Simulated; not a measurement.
# LaBi, r2SCAN: a self-consistent calculation at fixed positions

Program: an electronic-structure code (development build), plane waves with its own PAW datasets. The cell is a known structure type with other elements put in, then strained and with its atoms displaced. It was generated, and needn't be a real material.

## Input

Lengths are in Å, energies in eV and positions fractional. Keys for the starting density, mixing and convergence are left out.

```yaml
crystal:
  lattice:
    - [0.037337, 3.1541, 3.212773]
    - [3.193914, 0.045853, 3.204257]
    - [3.236957, 3.188627, 0.00281]
  atoms:
    - { symbol: La, position: [0.952196, 0.977928, 0.051792] }
    - { symbol: Bi, position: [0.508679, 0.500303, 0.477465] }
kpoints:
  mp_grid: { grid: [5, 5, 5], shift: [0.0, 0.0, 0.5] }
magnetization:
  spin_polarized: false
scf:
  occupations: { method: fermi_dirac, width: 0.0276 }
  lower_state_search: "off"
hamiltonian:
  pseudopotentials: { kind: paw }
  xc: r2scan
basis:
  ecutwfc: 500
```

## Result

- Free energy: -18677.8659 eV per cell, -9338.9330 eV per atom (its zero depends on the PAW datasets)
- Energy extrapolated to zero smearing: -18677.8659 eV per cell
- Valence electrons: 26
- k-points at the start of the run: 63
- Spin: not polarised

Electrons near each atom are the smooth valence density's integral over a sphere (radii in Å: La 1.40, Bi 1.40). The spheres may overlap, only waves up to 11 Å⁻¹ are summed, and the values aren't ionic charges.

| Atom | Electrons |
|---|---|
| La 1 | 8.25 |
| Bi 2 | 13.20 |

Long-wave Fourier components of the smooth valence density, as its integral over the cell times exp(-iG·r), in electrons:

| h k l | d, Å | Re | Im |
|---|---|---|---|
| 1 1 1 | 3.710 | -4.35 | -0.22 |
| 0 0 1 | 3.705 | -4.54 | -3.12 |
| 1 0 0 | 3.651 | -4.55 | 2.11 |
| 0 1 0 | 3.638 | -4.37 | 0.75 |
| 1 1 0 | 3.207 | 12.5 | 1.36 |
| 0 1 1 | 3.196 | 12.7 | 0.39 |
| 1 0 1 | 3.148 | 12.6 | 0.63 |
| 1 1 2 | 2.272 | 7.36 | 0.74 |
| 1 0 -1 | 2.266 | 7.00 | 0.23 |
| 1 2 1 | 2.262 | 7.38 | 0.98 |
| 2 1 1 | 2.251 | 7.21 | 1.02 |
| 0 1 -1 | 2.242 | 7.07 | 0.20 |
| 1 -1 0 | 2.215 | 7.13 | 0.06 |
| 0 1 2 | 1.939 | -2.73 | -1.76 |

This state isn't known to be the ground state.
